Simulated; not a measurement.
# Ru4S8, revPBE: a self-consistent calculation at fixed positions

Program: an electronic-structure code (development build), plane waves with its own PAW datasets. The cell is a known structure type with other elements put in, at an estimated volume. It was generated, and needn't be a real material.

## Input

Lengths are in Å, energies in eV and positions fractional. Keys for the starting density, mixing and convergence are left out.

```yaml
crystal:
  lattice:
    - [5.654041, 0.0, 0.0]
    - [0.0, 5.654041, 0.0]
    - [0.0, 0.0, 5.654041]
  atoms:
    - { symbol: Ru, position: [0.0, 0.0, 0.0] }
    - { symbol: Ru, position: [0.5, 0.0, 0.5] }
    - { symbol: Ru, position: [0.5, 0.5, 0.0] }
    - { symbol: Ru, position: [0.0, 0.5, 0.5] }
    - { symbol: S, position: [0.38065, 0.38065, 0.38065] }
    - { symbol: S, position: [0.11935, 0.61935, 0.88065] }
    - { symbol: S, position: [0.88065, 0.11935, 0.61935] }
    - { symbol: S, position: [0.61935, 0.88065, 0.11935] }
    - { symbol: S, position: [0.61935, 0.61935, 0.61935] }
    - { symbol: S, position: [0.88065, 0.38065, 0.11935] }
    - { symbol: S, position: [0.11935, 0.88065, 0.38065] }
    - { symbol: S, position: [0.38065, 0.11935, 0.88065] }
kpoints:
  mp_grid: { grid: [3, 3, 3], shift: [0.0, 0.0, 0.0] }
magnetization:
  spin_polarized: false
scf:
  occupations: { method: fermi_dirac }
  lower_state_search: "off"
hamiltonian:
  pseudopotentials: { kind: paw }
  xc: revpbe
basis:
  ecutwfc: 420
```

## Result

- Free energy: -30777.8112 eV per cell, -2564.8176 eV per atom (its zero depends on the PAW datasets)
- Energy extrapolated to zero smearing: -30777.7927 eV per cell
- Valence electrons: 112
- k-points at the start of the run: 4
- Spin: not polarised

Electrons near each atom are the smooth valence density's integral over a sphere (radii in Å: Ru 1.40, S 1.32). The spheres may overlap, only waves up to 11 Å⁻¹ are summed, and the values aren't ionic charges.

| Atom | Electrons |
|---|---|
| Ru 1 | 15.55 |
| Ru 2 | 15.55 |
| Ru 3 | 15.55 |
| Ru 4 | 15.55 |
| S 5 | 5.55 |
| S 6 | 5.55 |
| S 7 | 5.55 |
| S 8 | 5.55 |
| S 9 | 5.55 |
| S 10 | 5.55 |
| S 11 | 5.55 |
| S 12 | 5.55 |

Long-wave Fourier components of the smooth valence density, as its integral over the cell times exp(-iG·r), in electrons:

| h k l | d, Å | Re | Im |
|---|---|---|---|
| 1 1 1 | 3.264 | 32.4 | 0.00 |
| 1 1 -1 | 3.264 | 32.4 | 0.00 |
| 1 -1 1 | 3.264 | 32.4 | 0.00 |
| 1 -1 -1 | 3.264 | 32.4 | 0.00 |
| 0 0 2 | 2.827 | 37.8 | 0.00 |
| 0 2 0 | 2.827 | 37.8 | 0.00 |
| 2 0 0 | 2.827 | 37.8 | 0.00 |
| 0 2 1 | 2.529 | 9.67 | 0.00 |
| 0 2 -1 | 2.529 | -9.67 | 0.00 |
| 1 0 2 | 2.529 | 9.67 | 0.00 |
| 1 0 -2 | 2.529 | -9.67 | 0.00 |
| 2 1 0 | 2.529 | 9.67 | 0.00 |
| 2 -1 0 | 2.529 | -9.67 | 0.00 |
| 1 1 2 | 2.308 | -5.62 | 0.00 |

This state isn't known to be the ground state.
